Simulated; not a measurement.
# ReFeBa2O6, PBE: a self-consistent calculation at fixed positions

Program: an electronic-structure code (development build), plane waves with its own PAW datasets. The cell is disordered. It was generated, and needn't be a real material.

## Input

Lengths are in Å, energies in eV and positions fractional. Keys for the starting density, mixing and convergence are left out.

```yaml
crystal:
  lattice:
    - [4.909422, 1.35159, -0.405723]
    - [0.142867, 4.958534, 0.437278]
    - [1.700798, 0.191028, 5.65701]
  atoms:
    - { symbol: Re, position: [0.192914, 0.780271, 0.792727] }
    - { symbol: Fe, position: [0.864063, 0.208166, 0.114802] }
    - { symbol: Ba, position: [0.892355, 0.355294, 0.580442] }
    - { symbol: Ba, position: [0.428241, 0.904507, 0.196661] }
    - { symbol: O, position: [0.641449, 0.000253, 0.520803] }
    - { symbol: O, position: [0.199019, 0.465716, 0.127022] }
    - { symbol: O, position: [0.666422, 0.822228, 0.773854] }
    - { symbol: O, position: [0.381762, 0.220377, 0.680372] }
    - { symbol: O, position: [0.853186, 0.59719, 0.949462] }
    - { symbol: O, position: [0.958458, 0.831234, 0.398637] }
kpoints:
  mp_grid: { grid: [4, 4, 3], shift: [0.0, 0.0, 0.0] }
magnetization:
  spin_polarized: false
scf:
  occupations: { method: gaussian, width: 0.1761 }
  lower_state_search: "off"
hamiltonian:
  pseudopotentials: { kind: paw }
  xc: pbe
basis:
  ecutwfc: 420
```

## Result

- Free energy: -30635.4402 eV per cell, -3063.5440 eV per atom (its zero depends on the PAW datasets)
- Energy extrapolated to zero smearing: -30635.3202 eV per cell
- Valence electrons: 87
- k-points at the start of the run: 26
- Spin: not polarised

Electrons near each atom are the smooth valence density's integral over a sphere (radii in Å: Re 1.40, Fe 1.40, Ba 1.40, O 0.95). The spheres may overlap, only waves up to 11 Å⁻¹ are summed, and the values aren't ionic charges.

| Atom | Electrons |
|---|---|
| Re 1 | 13.16 |
| Fe 2 | 15.34 |
| Ba 3 | 7.56 |
| Ba 4 | 7.54 |
| O 5 | 5.59 |
| O 6 | 5.43 |
| O 7 | 5.56 |
| O 8 | 5.50 |
| O 9 | 5.61 |
| O 10 | 5.54 |

Long-wave Fourier components of the smooth valence density, as its integral over the cell times exp(-iG·r), in electrons:

| h k l | d, Å | Re | Im |
|---|---|---|---|
| 0 0 1 | 5.766 | 7.98 | 4.80 |
| 1 0 0 | 4.815 | 12.6 | 6.23 |
| 0 1 0 | 4.763 | 8.67 | 2.54 |
| 1 0 1 | 4.081 | 13.0 | -6.31 |
| 1 1 0 | 3.952 | 1.08 | 0.65 |
| 0 1 1 | 3.804 | -18.9 | -2.45 |
| 1 1 1 | 3.630 | 3.85 | -13.2 |
| 0 1 -1 | 3.553 | 4.69 | -0.33 |
| 1 0 -1 | 3.403 | 0.74 | 5.12 |
| 1 -1 0 | 3.010 | -15.5 | 6.59 |
| 1 1 -1 | 2.984 | 8.93 | -2.51 |
| 0 0 2 | 2.883 | -4.13 | -12.5 |
| 1 -1 1 | 2.748 | 6.27 | 7.33 |
| 1 0 2 | 2.700 | 9.38 | 13.4 |

This state isn't known to be the ground state.
